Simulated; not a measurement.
# La2In2Se4O2, LDA: a self-consistent calculation at fixed positions

Program: an electronic-structure code (development build), plane waves with its own PAW datasets. The cell is a known structure type with other elements put in, at an estimated volume. It was generated, and needn't be a real material.

## Input

Lengths are in Å, energies in eV and positions fractional. Keys for the starting density, mixing and convergence are left out.

```yaml
crystal:
  lattice:
    - [4.249587, 0.0, 0.0]
    - [0.0, 4.231525, 0.0]
    - [0.0, 0.0, 13.204761]
  atoms:
    - { symbol: La, position: [0.25, 0.25, 0.0981] }
    - { symbol: La, position: [0.75, 0.75, 0.9019] }
    - { symbol: In, position: [0.25, 0.25, 0.6077] }
    - { symbol: In, position: [0.75, 0.75, 0.3923] }
    - { symbol: Se, position: [0.25, 0.25, 0.4118] }
    - { symbol: Se, position: [0.75, 0.75, 0.5882] }
    - { symbol: Se, position: [0.25, 0.25, 0.7903] }
    - { symbol: Se, position: [0.75, 0.75, 0.2097] }
    - { symbol: O, position: [0.75, 0.25, 0.0] }
    - { symbol: O, position: [0.25, 0.75, 0.0] }
kpoints:
  mp_grid: { grid: [4, 4, 2], shift: [0.0, 0.5, 0.0] }
magnetization:
  spin_polarized: false
scf:
  occupations: { method: fermi_dirac }
  lower_state_search: "off"
hamiltonian:
  pseudopotentials: { kind: paw }
  xc: lda
basis:
  ecutwfc: 420
```

## Result

- Free energy: -45722.6173 eV per cell, -4572.2617 eV per atom (its zero depends on the PAW datasets)
- Energy extrapolated to zero smearing: -45722.6170 eV per cell
- Valence electrons: 124
- k-points at the start of the run: 12
- Spin: not polarised

Electrons near each atom are the smooth valence density's integral over a sphere (radii in Å: La 1.40, In 1.40, Se 1.40, O 0.95). The spheres may overlap, only waves up to 11 Å⁻¹ are summed, and the values aren't ionic charges.

| Atom | Electrons |
|---|---|
| La 1 | 8.13 |
| La 2 | 8.13 |
| In 3 | 11.47 |
| In 4 | 11.47 |
| Se 5 | 15.00 |
| Se 6 | 15.00 |
| Se 7 | 15.08 |
| Se 8 | 15.08 |
| O 9 | 5.59 |
| O 10 | 5.59 |

Long-wave Fourier components of the smooth valence density, as its integral over the cell times exp(-iG·r), in electrons:

| h k l | d, Å | Re | Im |
|---|---|---|---|
| 0 0 1 | 13.205 | -9.55 | 0.00 |
| 0 0 2 | 6.602 | 9.49 | 0.00 |
| 1 0 1 | 4.045 | 16.1 | 0.00 |
| 1 0 -1 | 4.045 | -16.1 | 0.00 |
| 0 1 1 | 4.030 | 16.1 | 0.00 |
| 0 1 -1 | 4.030 | -16.1 | 0.00 |
| 1 0 2 | 3.573 | 6.75 | 0.00 |
| 1 0 -2 | 3.573 | -6.75 | 0.00 |
| 0 1 2 | 3.563 | 6.76 | 0.00 |
| 0 1 -2 | 3.563 | -6.76 | 0.00 |
| 0 0 4 | 3.301 | -13.8 | 0.00 |
| 1 0 3 | 3.057 | -32.5 | 0.00 |
| 1 0 -3 | 3.057 | 32.5 | 0.00 |
| 0 1 3 | 3.050 | -32.4 | 0.00 |

This state isn't known to be the ground state.
